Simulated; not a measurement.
# CmAs, PBE: a self-consistent calculation at fixed positions

Program: an electronic-structure code (development build), plane waves with its own PAW datasets. The cell is strained, with displaced atoms. It was generated, and needn't be a real material.

## Input

Lengths are in Å, energies in eV and positions fractional. Keys for the starting density, mixing and convergence are left out.

```yaml
crystal:
  lattice:
    - [0.085832, 2.932772, 3.020224]
    - [2.972476, -0.019556, 3.125612]
    - [2.978941, 3.044625, -0.026021]
  atoms:
    - { symbol: Cm, position: [0.417424, 0.622958, 0.485523] }
    - { symbol: As, position: [0.931643, 0.990187, 0.080944] }
kpoints:
  mp_grid: { grid: [5, 5, 5], shift: [0.0, 0.5, 0.0] }
magnetization:
  spin_polarized: false
scf:
  occupations: { method: fermi_dirac }
  lower_state_search: "off"
hamiltonian:
  pseudopotentials: { kind: paw }
  xc: pbe
basis:
  ecutwfc: 420
```

## Result

- Free energy: -21047.8938 eV per cell, -10523.9469 eV per atom (its zero depends on the PAW datasets)
- Energy extrapolated to zero smearing: -21047.5453 eV per cell
- Valence electrons: 33
- k-points at the start of the run: 63
- Spin: not polarised

Electrons near each atom are the smooth valence density's integral over a sphere (radii in Å: Cm 1.40, As 1.40). The spheres may overlap, only waves up to 11 Å⁻¹ are summed, and the values aren't ionic charges.

| Atom | Electrons |
|---|---|
| Cm 1 | 15.48 |
| As 2 | 14.22 |

Long-wave Fourier components of the smooth valence density, as its integral over the cell times exp(-iG·r), in electrons:

| h k l | d, Å | Re | Im |
|---|---|---|---|
| 0 0 1 | 3.522 | -1.35 | -6.48 |
| 0 1 0 | 3.509 | 3.19 | 8.49 |
| 1 1 1 | 3.486 | 0.20 | 1.60 |
| 1 0 0 | 3.352 | 0.58 | -0.79 |
| 1 1 0 | 3.083 | 18.6 | 2.40 |
| 1 0 1 | 2.995 | 17.9 | 4.66 |
| 0 1 1 | 2.931 | 16.2 | -10.2 |
| 0 1 -1 | 2.197 | 10.8 | -0.71 |
| 1 2 1 | 2.154 | 11.4 | -4.71 |
| 1 1 2 | 2.129 | 12.6 | -4.23 |
| 2 1 1 | 2.103 | 12.5 | 5.08 |
| 1 0 -1 | 2.096 | 9.85 | 8.48 |
| 1 -1 0 | 2.062 | 8.44 | 8.22 |
| 1 2 0 | 1.877 | 3.10 | 7.71 |

This state isn't known to be the ground state.
